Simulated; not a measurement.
# Ca4Ga4Pt4, a composed functional: a self-consistent calculation at fixed positions

Program: an electronic-structure code (development build), plane waves with its own PAW datasets. The cell is disordered. It was generated, and needn't be a real material.

## Input

Lengths are in Å, energies in eV and positions fractional. Keys for the starting density, mixing and convergence are left out.

```yaml
crystal:
  lattice:
    - [5.642605, -0.807529, -1.131132]
    - [-1.70482, 5.889095, 0.300957]
    - [-0.435187, 1.033339, 8.315283]
  atoms:
    - { symbol: Ca, position: [0.379949, 0.336247, 0.799605] }
    - { symbol: Ca, position: [0.7684, 0.177029, 0.688164] }
    - { symbol: Ca, position: [0.769664, 0.712276, 0.562708] }
    - { symbol: Ca, position: [0.794062, 0.556062, 0.225589] }
    - { symbol: Ga, position: [0.841065, 0.194339, 0.07862] }
    - { symbol: Ga, position: [0.600825, 0.062096, 0.350191] }
    - { symbol: Ga, position: [0.148276, 0.992948, 0.368973] }
    - { symbol: Ga, position: [0.313458, 0.7534, 0.614623] }
    - { symbol: Pt, position: [0.142924, 0.985294, 0.058465] }
    - { symbol: Pt, position: [0.024593, 0.596289, 0.899528] }
    - { symbol: Pt, position: [0.543568, 0.796148, 0.94057] }
    - { symbol: Pt, position: [0.227158, 0.426497, 0.421135] }
kpoints:
  mp_grid: { grid: [4, 3, 3], shift: [0.5, 0.5, 0.0] }
magnetization:
  spin_polarized: false
scf:
  occupations: { method: fermi_dirac }
  lower_state_search: "off"
hamiltonian:
  pseudopotentials: { kind: paw }
  xc: { exchange: pbe, correlation: none }
basis:
  ecutwfc: 420
```

## Result

- Free energy: -71720.6811 eV per cell, -5976.7234 eV per atom (its zero depends on the PAW datasets)
- Energy extrapolated to zero smearing: -71720.5888 eV per cell
- Valence electrons: 164
- k-points at the start of the run: 18
- Spin: not polarised

Electrons near each atom are the smooth valence density's integral over a sphere (radii in Å: Ca 1.40, Ga 1.40, Pt 1.40). The spheres may overlap, only waves up to 11 Å⁻¹ are summed, and the values aren't ionic charges.

| Atom | Electrons |
|---|---|
| Ca 1 | 8.51 |
| Ca 2 | 8.57 |
| Ca 3 | 8.64 |
| Ca 4 | 8.56 |
| Ga 5 | 12.06 |
| Ga 6 | 12.00 |
| Ga 7 | 12.21 |
| Ga 8 | 12.18 |
| Pt 9 | 16.90 |
| Pt 10 | 16.92 |
| Pt 11 | 16.92 |
| Pt 12 | 16.90 |

Long-wave Fourier components of the smooth valence density, as the integral over the cell of the density times exp(-iG·r), in electrons:

| h k l | d, Å | Re | Im |
|---|---|---|---|
| 0 0 1 | 8.073 | 8.49 | -3.18 |
| 0 1 0 | 5.572 | 9.37 | 11.5 |
| 1 0 0 | 5.179 | 9.61 | -10.6 |
| 1 0 -1 | 4.838 | 11.0 | 22.1 |
| 1 -1 0 | 4.832 | -13.7 | 8.25 |
| 0 1 1 | 4.777 | -8.70 | -11.2 |
| 1 -1 -1 | 4.739 | 5.45 | 2.47 |
| 0 1 -1 | 4.416 | 22.2 | 21.9 |
| 0 0 2 | 4.036 | 22.4 | 17.9 |
| 1 0 1 | 3.999 | 12.3 | 1.88 |
| 1 -1 1 | 3.732 | -13.9 | -13.8 |
| 1 -1 -2 | 3.606 | 8.81 | 13.3 |
| 1 0 -2 | 3.562 | -8.53 | -5.66 |
| 0 1 2 | 3.407 | 6.26 | 6.07 |

This state isn't known to be the ground state.
